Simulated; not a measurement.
# YTe, r2SCAN: a self-consistent calculation at fixed positions

Program: an electronic-structure code (development build), plane waves with its own PAW datasets. The cell is a known structure type with other elements put in, at an estimated volume. It was generated, and needn't be a real material.

## Input

Lengths are in Å, energies in eV and positions fractional. Keys for the starting density, mixing and convergence are left out.

```yaml
crystal:
  lattice:
    - [3.727637, 0.0, 0.0]
    - [0.0, 3.727637, 0.0]
    - [0.0, 0.0, 3.727637]
  atoms:
    - { symbol: "Y", position: [0.0, 0.0, 0.0] }
    - { symbol: Te, position: [0.5, 0.5, 0.5] }
kpoints:
  mp_grid: { grid: [5, 5, 5], shift: [0.5, 0.5, 0.5] }
magnetization:
  spin_polarized: false
scf:
  occupations: { method: fermi_dirac }
  lower_state_search: "off"
hamiltonian:
  pseudopotentials: { kind: paw }
  xc: r2scan
basis:
  ecutwfc: 500
```

## Result

- Free energy: -10857.1919 eV per cell, -5428.5959 eV per atom (its zero depends on the PAW datasets)
- Energy extrapolated to zero smearing: -10857.1512 eV per cell
- Valence electrons: 27
- k-points at the start of the run: 10
- Spin: not polarised

Electrons near each atom are the smooth valence density's integral over a sphere (radii in Å: Y 1.40, Te 1.40). The spheres may overlap, only waves up to 11 Å⁻¹ are summed, and the values aren't ionic charges.

| Atom | Electrons |
|---|---|
| Y 1 | 8.87 |
| Te 2 | 14.29 |

Long-wave Fourier components of the smooth valence density, as its integral over the cell times exp(-iG·r), in electrons:

| h k l | d, Å | Re | Im |
|---|---|---|---|
| 0 0 1 | 3.728 | -4.65 | 0.00 |
| 0 1 0 | 3.728 | -4.65 | 0.00 |
| 1 0 0 | 3.728 | -4.65 | 0.00 |
| 0 1 1 | 2.636 | 12.7 | 0.00 |
| 0 1 -1 | 2.636 | 12.7 | 0.00 |
| 1 0 1 | 2.636 | 12.7 | 0.00 |
| 1 0 -1 | 2.636 | 12.7 | 0.00 |
| 1 1 0 | 2.636 | 12.7 | 0.00 |
| 1 -1 0 | 2.636 | 12.7 | 0.00 |
| 1 1 1 | 2.152 | -3.27 | 0.00 |
| 1 1 -1 | 2.152 | -3.27 | 0.00 |
| 1 -1 1 | 2.152 | -3.27 | 0.00 |
| 1 -1 -1 | 2.152 | -3.27 | 0.00 |
| 0 0 2 | 1.864 | 7.82 | 0.00 |

This state isn't known to be the ground state.
